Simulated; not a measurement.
# GeSrP2O8, a composed functional: a self-consistent calculation at fixed positions

Program: an electronic-structure code (development build), plane waves with its own PAW datasets. The cell is a slab in vacuum. It was generated, and needn't be a real material.

## Input

Lengths are in Å, energies in eV and positions fractional. Keys for the starting density, mixing and convergence are left out.

```yaml
crystal:
  lattice:
    - [8.93017, 0.0, 0.0]
    - [-1.187608, 4.534999, 0.0]
    - [0.0, 0.0, 20.41054319]
  atoms:
    - { symbol: Ge, position: [0.238041, 0.563415, 0.58354857] }
    - { symbol: Sr, position: [0.621494, 0.749066, 0.49979685] }
    - { symbol: P, position: [0.911541, 0.474854, 0.50414867] }
    - { symbol: P, position: [0.314121, 0.108464, 0.48224371] }
    - { symbol: O, position: [0.999368, 0.327258, 0.44938478] }
    - { symbol: O, position: [0.229545, 0.20467, 0.53316552] }
    - { symbol: O, position: [0.77808, 0.25401, 0.537879] }
    - { symbol: O, position: [0.461947, 0.245433, 0.45083142] }
    - { symbol: O, position: [0.911165, 0.818554, 0.47289488] }
    - { symbol: O, position: [0.187968, 0.983772, 0.41645144] }
    - { symbol: O, position: [0.319478, 0.781077, 0.51051566] }
    - { symbol: O, position: [0.047461, 0.544491, 0.57217787] }
kpoints:
  mp_grid: { grid: [2, 4, 1], shift: [0.5, 0.5, 0.0] }
magnetization:
  spin_polarized: false
scf:
  occupations: { method: gaussian, width: 0.1396 }
  lower_state_search: "off"
hamiltonian:
  pseudopotentials: { kind: paw }
  xc: { exchange: { slater: 0.56, b88: 0.44 }, correlation: vwn5 }
efield:
  axis: 3
  dipole_correction: true
  amplitude: 0.252
basis:
  ecutwfc: 420
```

## Result

- Free energy: -13794.3914 eV per cell, -1149.5326 eV per atom (its zero depends on the PAW datasets)
- Energy extrapolated to zero smearing: -13794.3306 eV per cell
- Valence electrons: 82
- k-points at the start of the run: 4
- Spin: not polarised

Electrons near each atom are the smooth valence density's integral over a sphere (radii in Å: Ge 1.40, Sr 1.40, P 1.39, O 0.95). The spheres may overlap, only waves up to 11 Å⁻¹ are summed, and the values aren't ionic charges.

| Atom | Electrons |
|---|---|
| Ge 1 | 13.89 |
| Sr 2 | 7.95 |
| P 3 | 7.54 |
| P 4 | 9.46 |
| O 5 | 5.58 |
| O 6 | 6.02 |
| O 7 | 5.83 |
| O 8 | 5.91 |
| O 9 | 5.53 |
| O 10 | 5.42 |
| O 11 | 5.84 |
| O 12 | 5.80 |

Long-wave Fourier components of the smooth valence density, as the integral over the cell of the density times exp(-iG·r), in electrons:

| h k l | d, Å | Re | Im |
|---|---|---|---|
| 0 0 1 | 20.410 | -76.7 | 4.31 |
| 0 0 2 | 10.205 | 62.4 | -7.14 |
| 1 0 0 | 8.639 | 9.21 | -19.5 |
| 1 0 1 | 7.956 | -3.74 | 18.1 |
| 1 0 -1 | 7.956 | -12.3 | 15.3 |
| 0 0 3 | 6.803 | -42.8 | 7.64 |
| 1 0 2 | 6.594 | -2.53 | -11.7 |
| 1 0 -2 | 6.594 | 12.0 | -6.87 |
| 1 0 3 | 5.345 | 7.94 | 2.48 |
| 1 0 -3 | 5.345 | -8.64 | -3.08 |
| 0 0 4 | 5.103 | 22.9 | -5.84 |
| 0 1 0 | 4.535 | -8.77 | 0.21 |
| 1 -1 0 | 4.513 | -8.57 | 3.80 |
| 0 1 1 | 4.427 | 4.32 | -9.79 |

This state isn't known to be the ground state.
